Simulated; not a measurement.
# Cs2Br2F8, a composed functional: a self-consistent calculation at fixed positions

Program: an electronic-structure code (development build), plane waves with its own PAW datasets. The cell matches entry 1557209 of the Crystallography Open Database, at 0.969 times its volume per atom.

## Input

Lengths are in Å, energies in eV and positions fractional. Keys for the starting density, mixing and convergence are left out.

```yaml
crystal:
  lattice:
    - [-2.72476284, 3.35876803, 6.06408772]
    - [2.72476284, -3.35876803, 6.06408772]
    - [2.72476284, 3.35876803, -6.06408772]
  atoms:
    - { symbol: Cs, position: [0.21714, 0.21714, 0.0] }
    - { symbol: Cs, position: [0.78286, 0.78286, 0.0] }
    - { symbol: Br, position: [0.5, 0.0, 0.5] }
    - { symbol: Br, position: [0.0, 0.5, 0.5] }
    - { symbol: F, position: [0.34482, 0.84482, 0.5] }
    - { symbol: F, position: [0.65518, 0.15518, 0.5] }
    - { symbol: F, position: [0.30439, 0.611, 0.69339] }
    - { symbol: F, position: [0.91761, 0.611, 0.30661] }
    - { symbol: F, position: [0.69561, 0.389, 0.30661] }
    - { symbol: F, position: [0.08239, 0.389, 0.69339] }
    - { symbol: F, position: [0.7777, 0.0, 0.7777] }
    - { symbol: F, position: [0.2223, 0.0, 0.2223] }
kpoints:
  mp_grid: { grid: [3, 4, 4], shift: [0.0, 0.0, 0.0] }
magnetization:
  spin_polarized: false
scf:
  occupations: { method: gaussian, width: 0.0184 }
  lower_state_search: "off"
hamiltonian:
  pseudopotentials: { kind: paw }
  xc: { exchange: { b88: 0.37, slater: 0.63 }, correlation: lyp }
basis:
  ecutwfc: 420
```

## Result

- Free energy: -22829.3932 eV per cell, -1902.4494 eV per atom (its zero depends on the PAW datasets)
- Energy extrapolated to zero smearing: -22829.3932 eV per cell
- Valence electrons: 88
- k-points at the start of the run: 26
- Spin: not polarised

Electrons near each atom are the smooth valence density's integral over a sphere (radii in Å: Cs 1.40, Br 1.40, F 0.96). The spheres may overlap, only waves up to 11 Å⁻¹ are summed, and the values aren't ionic charges.

| Atom | Electrons |
|---|---|
| Cs 1 | 6.66 |
| Cs 2 | 6.66 |
| Br 3 | 6.84 |
| Br 4 | 6.87 |
| F 5 | 6.66 |
| F 6 | 6.66 |
| F 7 | 6.67 |
| F 8 | 6.67 |
| F 9 | 6.67 |
| F 10 | 6.67 |
| F 11 | 6.67 |
| F 12 | 6.67 |

Long-wave Fourier components of the smooth valence density, as its integral over the cell times exp(-iG·r), in electrons:

| h k l | d, Å | Re | Im |
|---|---|---|---|
| 1 1 -1 | 6.064 | 11.6 | 0.00 |
| 0 1 -1 | 5.876 | 4.57 | 0.00 |
| 1 0 0 | 5.876 | 4.57 | 0.00 |
| 0 1 0 | 4.971 | 2.71 | 0.00 |
| 1 0 -1 | 4.971 | 2.71 | 0.00 |
| 0 0 1 | 4.232 | -17.0 | 0.00 |
| 1 -1 0 | 4.232 | -17.0 | 0.00 |
| 0 2 -1 | 3.470 | -8.50 | 0.00 |
| 1 1 0 | 3.470 | -8.50 | 0.00 |
| 1 1 -2 | 3.470 | -8.50 | 0.00 |
| 2 0 -1 | 3.470 | -8.50 | 0.00 |
| 1 2 -2 | 3.464 | 4.84 | 0.00 |
| 2 1 -1 | 3.464 | 4.84 | 0.00 |
| 1 -1 1 | 3.359 | -3.05 | 0.00 |

This state isn't known to be the ground state.
